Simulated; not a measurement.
# Sn3Cu, r2SCAN: a self-consistent calculation at fixed positions

Program: an electronic-structure code (development build), plane waves with its own PAW datasets. The cell is a known structure type with other elements put in, then strained and with its atoms displaced. It was generated, and needn't be a real material.

## Input

Lengths are in Å, energies in eV and positions fractional. Keys for the starting density, mixing and convergence are left out.

```yaml
crystal:
  lattice:
    - [4.995542, -0.064775, -0.171283]
    - [-0.064775, 4.799804, 0.008405]
    - [-0.14805, 0.007265, 4.203367]
  atoms:
    - { symbol: Sn, position: [0.530286, 0.479583, 0.046158] }
    - { symbol: Cu, position: [0.062503, 0.944358, 0.990769] }
    - { symbol: Sn, position: [0.956991, 0.515405, 0.499338] }
    - { symbol: Sn, position: [0.50894, 0.994938, 0.50398] }
kpoints:
  mp_grid: { grid: [4, 4, 4], shift: [0.0, 0.5, 0.5] }
magnetization:
  spin_polarized: false
scf:
  occupations: { method: fermi_dirac }
  lower_state_search: "off"
hamiltonian:
  pseudopotentials: { kind: paw }
  xc: r2scan
basis:
  ecutwfc: 500
```

## Result

- Free energy: -24745.2576 eV per cell, -6186.3144 eV per atom (its zero depends on the PAW datasets)
- Energy extrapolated to zero smearing: -24745.2221 eV per cell
- Valence electrons: 61
- k-points at the start of the run: 32
- Spin: not polarised

Electrons near each atom are the smooth valence density's integral over a sphere (radii in Å: Sn 1.40, Cu 1.40). The spheres may overlap, only waves up to 11 Å⁻¹ are summed, and the values aren't ionic charges.

| Atom | Electrons |
|---|---|
| Sn 1 | 12.19 |
| Cu 2 | 18.13 |
| Sn 3 | 12.15 |
| Sn 4 | 12.14 |

Long-wave Fourier components of the smooth valence density, as its integral over the cell times exp(-iG·r), in electrons:

| h k l | d, Å | Re | Im |
|---|---|---|---|
| 1 0 0 | 4.985 | 4.45 | -0.84 |
| 0 1 0 | 4.799 | 5.10 | 5.82 |
| 0 0 1 | 4.196 | 5.71 | -1.74 |
| 1 -1 0 | 3.503 | 2.42 | -15.9 |
| 1 1 0 | 3.413 | 6.46 | -2.55 |
| 1 0 -1 | 3.326 | 5.19 | -10.1 |
| 0 1 1 | 3.162 | 5.26 | 6.47 |
| 0 1 -1 | 3.155 | 6.48 | -0.47 |
| 1 0 1 | 3.106 | 6.83 | -3.96 |
| 1 -1 -1 | 2.758 | 31.8 | -8.11 |
| 1 1 -1 | 2.709 | 35.7 | 1.53 |
| 1 -1 1 | 2.625 | 30.2 | -11.0 |
| 1 1 1 | 2.590 | 34.1 | -1.32 |
| 2 0 0 | 2.493 | 28.2 | -9.18 |

This state isn't known to be the ground state.
